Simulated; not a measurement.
# Pr2N2, r2SCAN: a self-consistent calculation at fixed positions

Program: an electronic-structure code (development build), plane waves with its own PAW datasets. The cell is a known structure type with other elements put in, at an estimated volume. It was generated, and needn't be a real material.

## Input

Lengths are in Å, energies in eV and positions fractional. Keys for the starting density, mixing and convergence are left out.

```yaml
crystal:
  lattice:
    - [5.09200729, 2.54600364, 2.54600364]
    - [2.54600364, 5.09200729, 2.54600364]
    - [2.54600364, 2.54600364, 5.09200729]
  atoms:
    - { symbol: Pr, position: [0.0, 0.0, 0.0], spin: 2.0 }
    - { symbol: Pr, position: [0.5, 0.5, 0.5], spin: 2.0 }
    - { symbol: "N", position: [0.25, 0.25, 0.25] }
    - { symbol: "N", position: [0.75, 0.75, 0.75] }
kpoints:
  mp_grid: { grid: [6, 6, 6], shift: [0.0, 0.0, 0.0] }
magnetization:
  spin_polarized: true
scf:
  occupations: { method: fermi_dirac, width: 0.0342 }
hamiltonian:
  pseudopotentials: { kind: paw }
  xc: r2scan
basis:
  ecutwfc: 500
```

## Result

- Free energy: -14673.5005 eV per cell, -3668.3751 eV per atom (its zero depends on the PAW datasets)
- Energy extrapolated to zero smearing: -14673.4967 eV per cell
- Valence electrons: 36
- k-points at the start of the run: 112 (the crystal's symmetry wasn't imposed)
- Spin: collinear
- Total spin moment of the cell: about 3.9 μB

Electrons near each atom are the smooth valence density's integral over a sphere (radii in Å: Pr 1.40, N 1.02). The spheres may overlap, only waves up to 11 Å⁻¹ are summed, and the values aren't ionic charges. The spin moments are the program's own, from other spheres that don't overlap.

| Atom | Electrons | Spin moment, μB |
|---|---|---|
| Pr 1 | 10.50 | 1.88 |
| Pr 2 | 10.50 | 1.88 |
| N 3 | 4.83 | -0.11 |
| N 4 | 4.83 | -0.11 |

Long-wave Fourier components of the smooth valence density, as its integral over the cell times exp(-iG·r), in electrons:

| h k l | d, Å | Re | Im |
|---|---|---|---|
| 0 1 1 | 2.940 | 3.99 | 0.00 |
| 1 0 1 | 2.940 | 3.99 | 0.00 |
| 1 1 0 | 2.940 | 3.96 | 0.00 |
| 2 2 2 | 2.940 | 3.96 | 0.00 |
| 1 1 2 | 2.546 | 14.7 | 0.00 |
| 1 2 1 | 2.546 | 14.7 | 0.00 |
| 2 1 1 | 2.546 | 14.7 | 0.00 |
| 1 2 2 | 2.336 | -0.03 | 0.00 |
| 2 1 2 | 2.336 | 0.03 | 0.00 |
| 0 1 -1 | 1.800 | 6.49 | 0.00 |
| 1 0 -1 | 1.800 | 6.49 | 0.00 |
| 1 -1 0 | 1.800 | 6.51 | 0.00 |
| 2 3 3 | 1.800 | 6.49 | 0.00 |
| 3 2 3 | 1.800 | 6.49 | 0.00 |

This state isn't known to be the ground state. An open f shell has many self-consistent states, and a run often ends in a higher one.
